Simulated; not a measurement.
# Cs2F2O4S2, HSE06: a self-consistent calculation at fixed positions

Program: an electronic-structure code (development build), plane waves with its own PAW datasets. The cell is a known structure type with other elements put in, then strained and with its atoms displaced. It was generated, and needn't be a real material.

## Input

Lengths are in Å, energies in eV and positions fractional. Keys for the starting density, mixing and convergence are left out.

```yaml
crystal:
  lattice:
    - [7.02862, -0.004318, 0.009158]
    - [-0.003532, 5.740878, -0.096172]
    - [-1.391959, -0.074955, 4.522287]
  atoms:
    - { symbol: Cs, position: [0.282109, 0.260142, 0.152445] }
    - { symbol: Cs, position: [0.715567, 0.75092, 0.834031] }
    - { symbol: F, position: [0.871039, 0.23693, 0.756093] }
    - { symbol: F, position: [0.121024, 0.742589, 0.233744] }
    - { symbol: O, position: [0.711334, 0.056776, 0.345769] }
    - { symbol: O, position: [0.295764, 0.534372, 0.686233] }
    - { symbol: O, position: [0.301258, 0.961318, 0.66001] }
    - { symbol: O, position: [0.699304, 0.489253, 0.339601] }
    - { symbol: S, position: [0.821433, 0.253013, 0.436284] }
    - { symbol: S, position: [0.18528, 0.750242, 0.565722] }
kpoints:
  mp_grid: { grid: [2, 2, 3], shift: [0, 0, 0] }
magnetization:
  spin_polarized: false
scf:
  occupations: { method: gaussian, width: 0.066 }
hamiltonian:
  pseudopotentials: { kind: paw }
  xc: hse06
total_charge: 1
basis:
  ecutwfc: 420
```

## Result

The hybrid ran on the mesh above. Its free energy and density were then corrected to a 3×3×4 mesh, by adding the change that a PBE run showed between the two meshes.

- Free energy: -17044.0239 eV per cell, -1704.4024 eV per atom (its zero depends on the PAW datasets)
- Valence electrons: 67
- k-points at the start of the run: 8
- Spin: not polarised

Electrons near each atom are the smooth valence density's integral over a sphere (radii in Å: Cs 1.40, F 0.96, O 0.95, S 1.32). The spheres may overlap, only waves up to 11 Å⁻¹ are summed, and the values aren't ionic charges.

| Atom | Electrons |
|---|---|
| Cs 1 | 6.71 |
| Cs 2 | 6.72 |
| F 3 | 6.97 |
| F 4 | 6.90 |
| O 5 | 6.12 |
| O 6 | 5.85 |
| O 7 | 5.94 |
| O 8 | 5.72 |
| S 9 | 9.22 |
| S 10 | 8.84 |

Long-wave Fourier components of the smooth valence density, as its integral over the cell times exp(-iG·r), in electrons:

| h k l | d, Å | Re | Im |
|---|---|---|---|
| 1 0 0 | 6.720 | 3.85 | 0.26 |
| 0 1 0 | 5.739 | -0.63 | 0.24 |
| 0 0 1 | 4.522 | -11.1 | 0.79 |
| 1 0 -1 | 4.396 | -3.27 | -0.83 |
| 1 -1 0 | 4.388 | -9.02 | 0.88 |
| 1 1 0 | 4.340 | 9.93 | 0.54 |
| 0 1 -1 | 3.611 | 0.84 | -0.75 |
| 1 1 -1 | 3.533 | -19.2 | 0.84 |
| 0 1 1 | 3.495 | -2.06 | 1.21 |
| 1 -1 -1 | 3.448 | 20.4 | 0.61 |
| 2 0 0 | 3.360 | -26.1 | 0.43 |
| 1 0 1 | 3.327 | 4.04 | -1.91 |
| 2 0 -1 | 3.180 | 23.2 | 0.68 |
| 1 -1 1 | 2.917 | -1.10 | 0.10 |

This state isn't known to be the ground state.
